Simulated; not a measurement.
# PtMnSb, PBEsol: a self-consistent calculation at fixed positions

Program: an electronic-structure code (development build), plane waves with its own PAW datasets. The cell is strained, with displaced atoms. It was generated, and needn't be a real material.

## Input

Lengths are in Å, energies in eV and positions fractional. Keys for the starting density, mixing and convergence are left out.

```yaml
crystal:
  lattice:
    - [0.072939, 3.171539, 3.067061]
    - [3.192239, 0.041879, 3.098121]
    - [3.288092, 3.298452, -0.053974]
  atoms:
    - { symbol: Pt, position: [0.252703, 0.28227, 0.262788] }
    - { symbol: Mn, position: [0.024842, 0.067458, 0.021495] }
    - { symbol: Sb, position: [0.459288, 0.550707, 0.479565] }
kpoints:
  mp_grid: { grid: [5, 5, 5], shift: [0.5, 0.5, 0.0] }
magnetization:
  spin_polarized: false
scf:
  occupations: { method: fermi_dirac }
  lower_state_search: "off"
hamiltonian:
  pseudopotentials: { kind: paw }
  xc: pbesol
basis:
  ecutwfc: 420
```

## Result

- Free energy: -22658.9618 eV per cell, -7552.9873 eV per atom (its zero depends on the PAW datasets)
- Energy extrapolated to zero smearing: -22658.8117 eV per cell
- Valence electrons: 48
- k-points at the start of the run: 63
- Spin: not polarised

Electrons near each atom are the smooth valence density's integral over a sphere (radii in Å: Pt 1.40, Mn 1.40, Sb 1.40). The spheres may overlap, only waves up to 11 Å⁻¹ are summed, and the values aren't ionic charges.

| Atom | Electrons |
|---|---|
| Pt 1 | 17.07 |
| Mn 2 | 14.20 |
| Sb 3 | 13.14 |

Long-wave Fourier components of the smooth valence density, as its integral over the cell times exp(-iG·r), in electrons:

| h k l | d, Å | Re | Im |
|---|---|---|---|
| 0 0 1 | 3.770 | 0.22 | -15.8 |
| 1 1 1 | 3.685 | 2.27 | 3.89 |
| 0 1 0 | 3.626 | -1.71 | -13.9 |
| 1 0 0 | 3.578 | 1.32 | -16.8 |
| 1 0 1 | 3.210 | 7.49 | 1.49 |
| 0 1 1 | 3.200 | 7.22 | -4.29 |
| 1 1 0 | 3.109 | 6.98 | -3.95 |
| 1 1 2 | 2.328 | 19.9 | -8.17 |
| 0 1 -1 | 2.263 | 21.8 | -6.23 |
| 1 0 -1 | 2.237 | 22.6 | 1.16 |
| 1 2 1 | 2.223 | 16.4 | -12.8 |
| 1 -1 0 | 2.209 | 20.8 | 7.12 |
| 2 1 1 | 2.204 | 18.5 | -6.56 |
| 1 0 2 | 1.974 | 2.83 | 0.13 |

This state isn't known to be the ground state.
